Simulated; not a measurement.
# SrAs4Rh6, a composed functional: a self-consistent calculation at fixed positions

Program: an electronic-structure code (development build), plane waves with its own PAW datasets. The cell is strained, with displaced atoms. It was generated, and needn't be a real material.

## Input

Lengths are in Å, energies in eV and positions fractional. Keys for the starting density, mixing and convergence are left out.

```yaml
crystal:
  lattice:
    - [7.143165, 0.003752, -0.062662]
    - [-3.568333, 6.226142, -0.011851]
    - [-0.033207, -0.026424, 3.787007]
  atoms:
    - { symbol: Sr, position: [0.966492, 0.961758, 0.960034] }
    - { symbol: As, position: [0.737509, 0.168414, 0.476889] }
    - { symbol: As, position: [0.380486, 0.175075, 0.506448] }
    - { symbol: As, position: [0.825104, 0.628917, 0.506546] }
    - { symbol: Rh, position: [0.539113, 0.508188, 0.983233] }
    - { symbol: Rh, position: [0.899509, 0.46214, 0.016082] }
    - { symbol: Rh, position: [0.515465, 0.019457, 0.970063] }
    - { symbol: As, position: [0.374756, 0.710298, 0.065434] }
    - { symbol: Rh, position: [0.195651, 0.785309, 0.497987] }
    - { symbol: Rh, position: [0.60509, 0.817054, 0.549177] }
    - { symbol: Rh, position: [0.14252, 0.38906, 0.522317] }
kpoints:
  mp_grid: { grid: [3, 3, 5], shift: [0.5, 0.0, 0.0] }
magnetization:
  spin_polarized: false
scf:
  occupations: { method: fermi_dirac }
  lower_state_search: "off"
hamiltonian:
  pseudopotentials: { kind: paw }
  xc: { exchange: r2scan, correlation: pbe }
basis:
  ecutwfc: 500
```

## Result

- Free energy: -61500.8125 eV per cell, -5590.9830 eV per atom (its zero depends on the PAW datasets)
- Energy extrapolated to zero smearing: -61500.7224 eV per cell
- Valence electrons: 172
- k-points at the start of the run: 23
- Spin: not polarised

Electrons near each atom are the smooth valence density's integral over a sphere (radii in Å: Sr 1.40, As 1.40, Rh 1.40). The spheres may overlap, only waves up to 11 Å⁻¹ are summed, and the values aren't ionic charges.

| Atom | Electrons |
|---|---|
| Sr 1 | 8.30 |
| As 2 | 14.86 |
| As 3 | 14.32 |
| As 4 | 14.76 |
| Rh 5 | 16.46 |
| Rh 6 | 16.47 |
| Rh 7 | 17.34 |
| As 8 | 15.71 |
| Rh 9 | 16.76 |
| Rh 10 | 17.04 |
| Rh 11 | 16.25 |

Long-wave Fourier components of the smooth valence density, as its integral over the cell times exp(-iG·r), in electrons:

| h k l | d, Å | Re | Im |
|---|---|---|---|
| 0 1 0 | 6.228 | -9.03 | 15.2 |
| 1 0 0 | 6.198 | -21.2 | 5.64 |
| 1 -1 0 | 6.194 | -25.9 | 4.03 |
| 0 0 1 | 3.786 | -17.7 | 4.04 |
| 1 1 0 | 3.591 | -16.2 | -8.55 |
| 1 -2 0 | 3.588 | -9.05 | 1.13 |
| 2 -1 0 | 3.571 | -0.83 | -6.61 |
| 1 0 -1 | 3.263 | -11.1 | 6.94 |
| 0 1 -1 | 3.255 | -10.3 | 0.48 |
| 1 -1 -1 | 3.243 | -0.64 | -4.96 |
| 1 -1 1 | 3.219 | -0.90 | 7.36 |
| 0 1 1 | 3.216 | -9.39 | 7.71 |
| 1 0 1 | 3.200 | -16.3 | 3.18 |
| 0 2 0 | 3.114 | -0.45 | -4.72 |

This state isn't known to be the ground state.
